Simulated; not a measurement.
# O3LaV, r2SCAN: a self-consistent calculation at fixed positions

Program: an electronic-structure code (development build), plane waves with its own PAW datasets. The cell is strained, with displaced atoms. It was generated, and needn't be a real material.

## Input

Lengths are in Å, energies in eV and positions fractional. Keys for the starting density, mixing and convergence are left out.

```yaml
crystal:
  lattice:
    - [3.937278, 0.04488, -0.175727]
    - [0.04488, 3.936176, -0.040191]
    - [-0.175727, -0.040191, 4.019789]
  atoms:
    - { symbol: O, position: [0.549482, 0.425235, 0.947219] }
    - { symbol: O, position: [0.03196, 0.517615, 0.481772] }
    - { symbol: O, position: [0.471631, 0.966902, 0.511842] }
    - { symbol: La, position: [0.068865, 0.009842, 0.012345] }
    - { symbol: V, position: [0.478378, 0.545945, 0.516967] }
kpoints:
  mp_grid: { grid: [5, 5, 5], shift: [0.0, 0.5, 0.0] }
magnetization:
  spin_polarized: true
scf:
  occupations: { method: fermi_dirac }
hamiltonian:
  pseudopotentials: { kind: paw }
  xc: r2scan
basis:
  ecutwfc: 500
```

## Result

- Free energy: -10893.7283 eV per cell, -2178.7457 eV per atom (its zero depends on the PAW datasets)
- Energy extrapolated to zero smearing: -10893.6932 eV per cell
- Valence electrons: 42
- k-points at the start of the run: 63
- Spin: collinear
- Total spin moment of the cell: about 2.0 μB

Electrons near each atom are the smooth valence density's integral over a sphere (radii in Å: O 0.95, La 1.40, V 1.40). The spheres may overlap, only waves up to 11 Å⁻¹ are summed, and the values aren't ionic charges. The spin moments are the program's own, from other spheres that don't overlap.

| Atom | Electrons | Spin moment, μB |
|---|---|---|
| O 1 | 5.76 | 0.01 |
| O 2 | 5.80 | 0.02 |
| O 3 | 5.89 | 0.00 |
| La 4 | 8.14 | 0.11 |
| V 5 | 14.18 | 1.11 |

Long-wave Fourier components of the smooth valence density, as the integral over the cell of the density times exp(-iG·r), in electrons:

| h k l | d, Å | Re | Im |
|---|---|---|---|
| 0 0 1 | 4.007 | -9.29 | 2.07 |
| 0 1 0 | 3.935 | -8.29 | 1.70 |
| 1 0 0 | 3.925 | -9.31 | -4.14 |
| 1 0 -1 | 2.936 | 8.05 | 5.87 |
| 0 1 -1 | 2.834 | 7.22 | -4.24 |
| 1 1 0 | 2.809 | 7.10 | -2.54 |
| 0 1 1 | 2.782 | 7.74 | -7.23 |
| 1 -1 0 | 2.749 | 4.78 | -0.53 |
| 1 0 1 | 2.689 | 6.28 | -0.66 |
| 1 1 -1 | 2.388 | 5.94 | -1.24 |
| 1 -1 -1 | 2.320 | 5.34 | -8.04 |
| 1 1 1 | 2.222 | 5.34 | 2.63 |
| 1 -1 1 | 2.218 | 5.80 | -4.76 |
| 0 0 2 | 2.004 | 15.4 | 0.73 |

This state isn't known to be the ground state.
